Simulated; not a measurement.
# S2Si2Fe2, B3LYP: a self-consistent calculation at fixed positions

Program: an electronic-structure code (development build), plane waves with its own PAW datasets. The cell is a known structure type with other elements put in, at an estimated volume. It was generated, and needn't be a real material.

## Input

Lengths are in Å, energies in eV and positions fractional. Keys for the starting density, mixing and convergence are left out.

```yaml
crystal:
  lattice:
    - [3.437419, 0.0, 0.0]
    - [0.0, 3.437419, 0.0]
    - [0.0, 0.0, 7.812756]
  atoms:
    - { symbol: S, position: [0.0, 0.5, 0.622] }
    - { symbol: S, position: [0.5, 0.0, 0.378] }
    - { symbol: Si, position: [0.0, 0.0, 0.0] }
    - { symbol: Si, position: [0.5, 0.5, 0.0] }
    - { symbol: Fe, position: [0.0, 0.5, 0.2725], spin: 4.0 }
    - { symbol: Fe, position: [0.5, 0.0, 0.7275], spin: -4.0 }
kpoints:
  mp_grid: { grid: [5, 5, 3], shift: [0, 0, 0] }
magnetization:
  spin_polarized: true
scf:
  occupations: { method: gaussian, width: 0.0355 }
hamiltonian:
  pseudopotentials: { kind: paw }
  xc: b3lyp
basis:
  ecutwfc: 420
```

## Result

- Free energy: -12064.2758 eV per cell, -2010.7126 eV per atom (its zero depends on the PAW datasets)
- Energy extrapolated to zero smearing: -12064.2756 eV per cell
- Valence electrons: 52
- k-points at the start of the run: 12
- Spin: collinear
- Total spin moment of the cell: about 7.6 μB

Electrons near each atom are the smooth valence density's integral over a sphere (radii in Å: S 1.32, Si 1.40, Fe 1.40). The spheres may overlap, only waves up to 11 Å⁻¹ are summed, and the values aren't ionic charges. The spin moments are the program's own, from other spheres that don't overlap.

| Atom | Electrons | Spin moment, μB |
|---|---|---|
| S 1 | 5.36 | 0.23 |
| S 2 | 5.36 | 0.23 |
| Si 3 | 3.59 | 0.04 |
| Si 4 | 3.59 | 0.04 |
| Fe 5 | 15.21 | 3.49 |
| Fe 6 | 15.21 | 3.49 |

Long-wave Fourier components of the smooth valence density, as its integral over the cell times exp(-iG·r), in electrons:

| h k l | d, Å | Re | Im |
|---|---|---|---|
| 0 0 1 | 7.813 | -5.31 | 0.00 |
| 0 0 2 | 3.906 | -20.5 | 0.00 |
| 0 1 1 | 3.146 | 0.00 | 19.0 |
| 0 1 -1 | 3.146 | 0.00 | -19.0 |
| 1 0 1 | 3.146 | 0.00 | -19.0 |
| 1 0 -1 | 3.146 | 0.00 | 19.0 |
| 0 0 3 | 2.604 | 12.5 | 0.00 |
| 0 1 2 | 2.581 | 0.00 | -1.73 |
| 0 1 -2 | 2.581 | 0.00 | 1.73 |
| 1 0 2 | 2.581 | 0.00 | 1.73 |
| 1 0 -2 | 2.581 | 0.00 | -1.73 |
| 1 1 0 | 2.431 | -22.3 | 0.00 |
| 1 -1 0 | 2.431 | -22.3 | 0.00 |
| 1 1 1 | 2.321 | 5.40 | 0.00 |

This state isn't known to be the ground state. A hybrid can settle in a wrong state on a partly filled d or f shell, so these values are doubtful.
